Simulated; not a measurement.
# La3Ga3Mg3, HSE06: a self-consistent calculation at fixed positions

Program: an electronic-structure code (development build), plane waves with its own PAW datasets. The cell is a known structure type with other elements put in, then strained and with its atoms displaced. It was generated, and needn't be a real material.

## Input

Lengths are in Å, energies in eV and positions fractional. Keys for the starting density, mixing and convergence are left out.

```yaml
crystal:
  lattice:
    - [3.866393, 6.709438, -0.045958]
    - [-3.796951, 6.669346, -0.019011]
    - [-0.016325, -0.022725, 4.706655]
  atoms:
    - { symbol: La, position: [0.365796, 0.587847, 0.969612] }
    - { symbol: La, position: [0.578708, 0.004942, 0.967912] }
    - { symbol: La, position: [0.017525, 0.412322, 0.044764] }
    - { symbol: Ga, position: [0.975642, 0.002726, 0.022853] }
    - { symbol: Ga, position: [0.331095, 0.330852, 0.499039] }
    - { symbol: Ga, position: [0.700865, 0.672297, 0.516839] }
    - { symbol: Mg, position: [0.7415, 0.205135, 0.458364] }
    - { symbol: Mg, position: [0.253838, 0.003631, 0.524425] }
    - { symbol: Mg, position: [0.992368, 0.750737, 0.494791] }
kpoints:
  mp_grid: { grid: [2, 2, 2], shift: [0, 0, 0] }
magnetization:
  spin_polarized: false
scf:
  occupations: { method: fermi_dirac }
hamiltonian:
  pseudopotentials: { kind: paw }
  xc: hse06
basis:
  ecutwfc: 420
```

## Result

The hybrid ran on the mesh above. Its free energy and density were then corrected to a 3×3×4 mesh, by adding the change that a PBE run showed between the two meshes.

- Free energy: -35889.7986 eV per cell, -3987.7554 eV per atom (its zero depends on the PAW datasets)
- Valence electrons: 102
- k-points at the start of the run: 8
- Spin: not polarised

Electrons near each atom are the smooth valence density's integral over a sphere (radii in Å: La 1.40, Ga 1.40, Mg 1.40). The spheres may overlap, only waves up to 11 Å⁻¹ are summed, and the values aren't ionic charges.

| Atom | Electrons |
|---|---|
| La 1 | 8.14 |
| La 2 | 8.19 |
| La 3 | 8.15 |
| Ga 4 | 11.99 |
| Ga 5 | 12.10 |
| Ga 6 | 11.94 |
| Mg 7 | 8.90 |
| Mg 8 | 8.86 |
| Mg 9 | 9.00 |

Long-wave Fourier components of the smooth valence density, as its integral over the cell times exp(-iG·r), in electrons:

| h k l | d, Å | Re | Im |
|---|---|---|---|
| 1 1 0 | 6.689 | -2.17 | 9.44 |
| 1 0 0 | 6.679 | 5.91 | -0.08 |
| 0 1 0 | 6.620 | 6.08 | -0.19 |
| 0 0 1 | 4.706 | -15.7 | -0.86 |
| 2 1 0 | 3.872 | 13.3 | 2.61 |
| 1 0 -1 | 3.867 | 5.36 | 3.77 |
| 1 1 -1 | 3.867 | 10.3 | 2.11 |
| 0 1 1 | 3.838 | 2.32 | -0.47 |
| 1 2 0 | 3.837 | 19.6 | -6.59 |
| 0 1 -1 | 3.834 | 10.4 | -0.96 |
| 1 1 1 | 3.832 | 13.5 | -3.31 |
| 1 -1 0 | 3.831 | 15.0 | -2.55 |
| 1 0 1 | 3.828 | 10.2 | -6.66 |
| 2 2 0 | 3.344 | 4.85 | 10.3 |

This state isn't known to be the ground state.
